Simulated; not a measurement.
# In2Co3S2, BLYP with spin-orbit coupling: a self-consistent calculation at fixed positions

Program: an electronic-structure code (development build), plane waves with its own PAW datasets. The cell is strained, with displaced atoms. It was generated, and needn't be a real material.

## Input

Lengths are in Å, energies in eV and positions fractional. Keys for the starting density, mixing and convergence are left out.

```yaml
crystal:
  lattice:
    - [0.047975, -3.083725, 4.435073]
    - [2.692555, -1.734165, -4.472939]
    - [3.071334, 1.686447, 4.500111]
  atoms:
    - { symbol: In, position: [0.006763, 0.006982, 0.006794] }
    - { symbol: Co, position: [0.016083, 0.502933, 0.490222], spin: 3, spin_axis: [0.53851, 0.29569, 0.78903] }
    - { symbol: Co, position: [0.460321, 0.995554, 0.525873], spin: 3, spin_axis: [0.53851, 0.29569, 0.78903] }
    - { symbol: Co, position: [0.994051, 0.007886, 0.50864], spin: 3, spin_axis: [0.53851, 0.29569, 0.78903] }
    - { symbol: S, position: [0.694964, 0.276552, 0.838943] }
    - { symbol: S, position: [0.286606, 0.718199, 0.178801] }
    - { symbol: In, position: [0.503826, 0.483673, 0.476373] }
kpoints:
  mp_grid: { grid: [4, 4, 4], shift: [0.5, 0.0, 0.0] }
magnetization:
  noncollinear: true
  spin_orbit: true
scf:
  occupations: { method: fermi_dirac, width: 0.1468 }
hamiltonian:
  pseudopotentials: { kind: paw_fr }
  xc: blyp
basis:
  ecutwfc: 420
```

## Result

- Free energy: -28450.1250 eV per cell, -4064.3036 eV per atom (its zero depends on the PAW datasets)
- Energy extrapolated to zero smearing: -28449.8998 eV per cell
- Valence electrons: 89
- k-points at the start of the run: 64
- Spin: spinor wavefunctions
- Total spin moment of the cell: about (0.2, 0.1, 0.4) μB

Electrons near each atom are the smooth valence density's integral over a sphere (radii in Å: In 1.40, Co 1.39, S 1.32). The spheres may overlap, only waves up to 11 Å⁻¹ are summed, and the values aren't ionic charges. The spin moments are the program's own, under a smooth weight round each atom that overlaps its neighbours', so an atom can show some of a neighbour's spin and they needn't add up to the total.

| Atom | Electrons | Spin moment (x, y, z), μB |
|---|---|---|
| In 1 | 11.38 | 0.00, 0.00, 0.00 |
| Co 2 | 16.88 | 0.06, 0.03, 0.08 |
| Co 3 | 16.96 | 0.07, 0.04, 0.11 |
| Co 4 | 16.74 | 0.12, 0.07, 0.19 |
| S 5 | 5.44 | 0.00, 0.00, 0.00 |
| S 6 | 5.55 | 0.00, 0.00, 0.00 |
| In 7 | 11.47 | 0.00, 0.00, 0.00 |

Long-wave Fourier components of the smooth valence density, as its integral over the cell times exp(-iG·r), in electrons:

| h k l | d, Å | Re | Im |
|---|---|---|---|
| 0 0 1 | 4.746 | -40.3 | 0.17 |
| 0 1 0 | 4.579 | 13.3 | -1.54 |
| 1 -1 1 | 4.467 | 14.4 | -0.55 |
| 1 0 0 | 4.462 | 12.7 | -4.91 |
| 1 0 1 | 3.974 | -3.16 | 2.39 |
| 0 1 -1 | 3.966 | -2.58 | -4.85 |
| 1 -1 0 | 3.906 | -2.08 | -2.12 |
| 0 1 1 | 2.880 | 5.84 | 4.52 |
| 1 -1 2 | 2.846 | 6.09 | 0.82 |
| 1 0 -1 | 2.818 | 4.37 | 4.97 |
| 1 1 0 | 2.770 | 6.83 | -1.76 |
| 1 -2 1 | 2.749 | 6.24 | -1.27 |
| 2 -1 1 | 2.701 | 6.33 | -6.36 |
| 1 0 2 | 2.461 | 8.97 | -2.04 |

This state isn't known to be the ground state.
